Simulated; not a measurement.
# S4Pr4I4, PBE: a self-consistent calculation at fixed positions

Program: an electronic-structure code (development build), plane waves with its own PAW datasets. The cell is disordered. It was generated, and needn't be a real material.

## Input

Lengths are in Å, energies in eV and positions fractional. Keys for the starting density, mixing and convergence are left out.

```yaml
crystal:
  lattice:
    - [8.725359, -0.253933, 1.041396]
    - [-0.271629, 6.157658, -0.26644]
    - [0.814082, 0.346139, 7.085226]
  atoms:
    - { symbol: S, position: [0.95281, 0.859413, 0.510567] }
    - { symbol: S, position: [0.147327, 0.350707, 0.41173] }
    - { symbol: S, position: [0.644302, 0.376802, 0.320083] }
    - { symbol: S, position: [0.870443, 0.222978, 0.422902] }
    - { symbol: Pr, position: [0.379126, 0.996127, 0.448976] }
    - { symbol: Pr, position: [0.417668, 0.55224, 0.079085] }
    - { symbol: Pr, position: [0.209697, 0.030805, 0.985857] }
    - { symbol: Pr, position: [0.7803, 0.850009, 0.165144] }
    - { symbol: I, position: [0.723007, 0.372721, 0.766113] }
    - { symbol: I, position: [0.113913, 0.622097, 0.715373] }
    - { symbol: I, position: [0.922186, 0.367245, 0.048265] }
    - { symbol: I, position: [0.659054, 0.89206, 0.746113] }
kpoints:
  mp_grid: { grid: [2, 3, 3], shift: [0.0, 0.0, 0.0] }
magnetization:
  spin_polarized: false
scf:
  occupations: { method: fermi_dirac }
  lower_state_search: "off"
hamiltonian:
  pseudopotentials: { kind: paw }
  xc: pbe
basis:
  ecutwfc: 420
```

## Result

- Free energy: -61395.6121 eV per cell, -5116.3010 eV per atom (its zero depends on the PAW datasets)
- Energy extrapolated to zero smearing: -61394.5113 eV per cell
- Valence electrons: 144
- k-points at the start of the run: 10
- Spin: not polarised

Electrons near each atom are the smooth valence density's integral over a sphere (radii in Å: S 1.32, Pr 1.40, I 1.40). The spheres may overlap, only waves up to 11 Å⁻¹ are summed, and the values aren't ionic charges.

| Atom | Electrons |
|---|---|
| S 1 | 5.16 |
| S 2 | 5.19 |
| S 3 | 5.22 |
| S 4 | 5.21 |
| Pr 5 | 10.33 |
| Pr 6 | 10.37 |
| Pr 7 | 10.38 |
| Pr 8 | 10.36 |
| I 9 | 15.15 |
| I 10 | 15.10 |
| I 11 | 15.16 |
| I 12 | 15.10 |

Long-wave Fourier components of the smooth valence density, as its integral over the cell times exp(-iG·r), in electrons:

| h k l | d, Å | Re | Im |
|---|---|---|---|
| 1 0 0 | 8.529 | 10.2 | 17.9 |
| 0 0 1 | 6.949 | 11.4 | 14.2 |
| 0 1 0 | 6.150 | -5.31 | -0.66 |
| 1 0 1 | 6.121 | -3.88 | 6.06 |
| 1 -1 0 | 5.189 | -20.0 | 3.68 |
| 1 0 -1 | 4.867 | 10.8 | 3.06 |
| 1 1 0 | 4.809 | -3.99 | -9.06 |
| 0 1 1 | 4.649 | -21.8 | -7.92 |
| 0 1 -1 | 4.563 | -1.87 | 0.28 |
| 1 -1 1 | 4.429 | 10.8 | -15.1 |
| 2 0 0 | 4.265 | -17.4 | -5.59 |
| 1 1 1 | 4.253 | -3.93 | -17.0 |
| 2 0 1 | 4.077 | 31.8 | -4.24 |
| 1 -1 -1 | 3.930 | 1.15 | 25.2 |

This state isn't known to be the ground state.
